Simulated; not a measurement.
# Pb2Lu2, PBE: a self-consistent calculation at fixed positions

Program: an electronic-structure code (development build), plane waves with its own PAW datasets. The cell is disordered. It was generated, and needn't be a real material.

## Input

Lengths are in Å, energies in eV and positions fractional. Keys for the starting density, mixing and convergence are left out.

```yaml
crystal:
  lattice:
    - [4.75234, 0.103617, 0.575552]
    - [0.679665, 5.054636, -0.143896]
    - [-0.450795, -0.388695, 4.4724]
  atoms:
    - { symbol: Pb, position: [0.917062, 0.219563, 0.403994] }
    - { symbol: Pb, position: [0.964191, 0.789951, 0.945629] }
    - { symbol: Lu, position: [0.516954, 0.411661, 0.939807] }
    - { symbol: Lu, position: [0.468886, 0.874325, 0.500644] }
kpoints:
  mp_grid: { grid: [4, 4, 4], shift: [0.0, 0.0, 0.5] }
magnetization:
  spin_polarized: false
scf:
  occupations: { method: fermi_dirac }
  lower_state_search: "off"
hamiltonian:
  pseudopotentials: { kind: paw }
  xc: pbe
basis:
  ecutwfc: 420
```

## Result

- Free energy: -53277.4252 eV per cell, -13319.3563 eV per atom (its zero depends on the PAW datasets)
- Energy extrapolated to zero smearing: -53277.3765 eV per cell
- Valence electrons: 78
- k-points at the start of the run: 32
- Spin: not polarised

Electrons near each atom are the smooth valence density's integral over a sphere (radii in Å: Pb 1.40, Lu 1.40). The spheres may overlap, only waves up to 11 Å⁻¹ are summed, and the values aren't ionic charges.

| Atom | Electrons |
|---|---|
| Pb 1 | 12.26 |
| Pb 2 | 12.23 |
| Lu 3 | 22.93 |
| Lu 4 | 22.92 |

Long-wave Fourier components of the smooth valence density, as its integral over the cell times exp(-iG·r), in electrons:

| h k l | d, Å | Re | Im |
|---|---|---|---|
| 0 1 0 | 5.001 | 1.65 | 3.76 |
| 1 0 0 | 4.730 | -21.8 | 5.83 |
| 0 0 1 | 4.472 | -0.27 | 5.30 |
| 1 1 0 | 3.735 | 12.9 | -5.48 |
| 0 1 -1 | 3.574 | -23.2 | -1.22 |
| 1 0 1 | 3.313 | 3.72 | -4.41 |
| 1 -1 0 | 3.200 | 0.34 | -0.53 |
| 1 0 -1 | 3.190 | 1.67 | 11.5 |
| 0 1 1 | 3.136 | -29.2 | -13.0 |
| 1 1 -1 | 2.968 | 28.3 | 29.6 |
| 1 1 1 | 2.776 | 11.4 | 33.8 |
| 1 -1 1 | 2.748 | 39.4 | -22.3 |
| 0 2 0 | 2.500 | -4.27 | 29.4 |
| 1 -1 -1 | 2.477 | 19.4 | -32.9 |

This state isn't known to be the ground state.
